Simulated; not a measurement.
# Sc4Ge2Ni4, PBE with spin-orbit coupling: a self-consistent calculation at fixed positions

Program: an electronic-structure code (development build), plane waves with its own PAW datasets. The cell is a known structure type with other elements put in, then strained and with its atoms displaced. It was generated, and needn't be a real material.

## Input

Lengths are in Å, energies in eV and positions fractional. Keys for the starting density, mixing and convergence are left out.

```yaml
crystal:
  lattice:
    - [6.977344, -0.011613, 0.025627]
    - [-0.011613, 6.883841, 0.146876]
    - [0.012212, 0.069992, 3.378942]
  atoms:
    - { symbol: Sc, position: [0.160184, 0.652243, 0.512599] }
    - { symbol: Sc, position: [0.340525, 0.186236, 0.52115] }
    - { symbol: Sc, position: [0.839958, 0.354604, 0.485853] }
    - { symbol: Sc, position: [0.676826, 0.845565, 0.436896] }
    - { symbol: Ge, position: [0.015691, 0.004118, 0.039309] }
    - { symbol: Ge, position: [0.531633, 0.497193, 0.064142] }
    - { symbol: Ni, position: [0.41312, 0.887818, 0.050243] }
    - { symbol: Ni, position: [0.139468, 0.356086, 0.001599] }
    - { symbol: Ni, position: [0.604958, 0.136234, 0.985276] }
    - { symbol: Ni, position: [0.864796, 0.622669, 0.036601] }
kpoints:
  mp_grid: { grid: [3, 3, 5], shift: [0.5, 0.5, 0.0] }
magnetization:
  noncollinear: true
  spin_orbit: true
scf:
  occupations: { method: fermi_dirac }
hamiltonian:
  pseudopotentials: { kind: paw_fr }
  xc: pbe
basis:
  ecutwfc: 420
```

## Result

- Free energy: -40497.9721 eV per cell, -4049.7972 eV per atom (its zero depends on the PAW datasets)
- Energy extrapolated to zero smearing: -40497.8319 eV per cell
- Valence electrons: 144
- k-points at the start of the run: 23
- Spin: spinor wavefunctions, with every site's spin moment under 0.01 μB

Electrons near each atom are the smooth valence density's integral over a sphere (radii in Å: Sc 1.40, Ge 1.40, Ni 1.38). The spheres may overlap, only waves up to 11 Å⁻¹ are summed, and the values aren't ionic charges.

| Atom | Electrons |
|---|---|
| Sc 1 | 9.62 |
| Sc 2 | 9.84 |
| Sc 3 | 9.77 |
| Sc 4 | 9.83 |
| Ge 5 | 12.83 |
| Ge 6 | 12.96 |
| Ni 7 | 17.88 |
| Ni 8 | 17.82 |
| Ni 9 | 17.94 |
| Ni 10 | 17.90 |

Long-wave Fourier components of the smooth valence density, as its integral over the cell times exp(-iG·r), in electrons:

| h k l | d, Å | Re | Im |
|---|---|---|---|
| 1 0 0 | 6.977 | -4.83 | 3.10 |
| 0 1 0 | 6.879 | -0.86 | -4.59 |
| 1 -1 0 | 4.907 | -12.1 | -4.32 |
| 1 1 0 | 4.890 | -25.4 | -2.04 |
| 2 0 0 | 3.489 | 12.5 | -6.37 |
| 0 2 0 | 3.440 | 6.60 | 1.11 |
| 0 0 1 | 3.377 | 48.7 | -15.1 |
| 2 -1 0 | 3.116 | 29.9 | -0.88 |
| 2 1 0 | 3.107 | -8.71 | 1.24 |
| 1 -2 0 | 3.090 | -16.8 | 5.91 |
| 0 1 1 | 3.083 | 10.9 | -2.61 |
| 1 2 0 | 3.081 | 15.6 | 1.33 |
| 1 0 1 | 3.048 | -0.86 | 4.47 |
| 1 0 -1 | 3.031 | -8.17 | -0.51 |

This state isn't known to be the ground state.
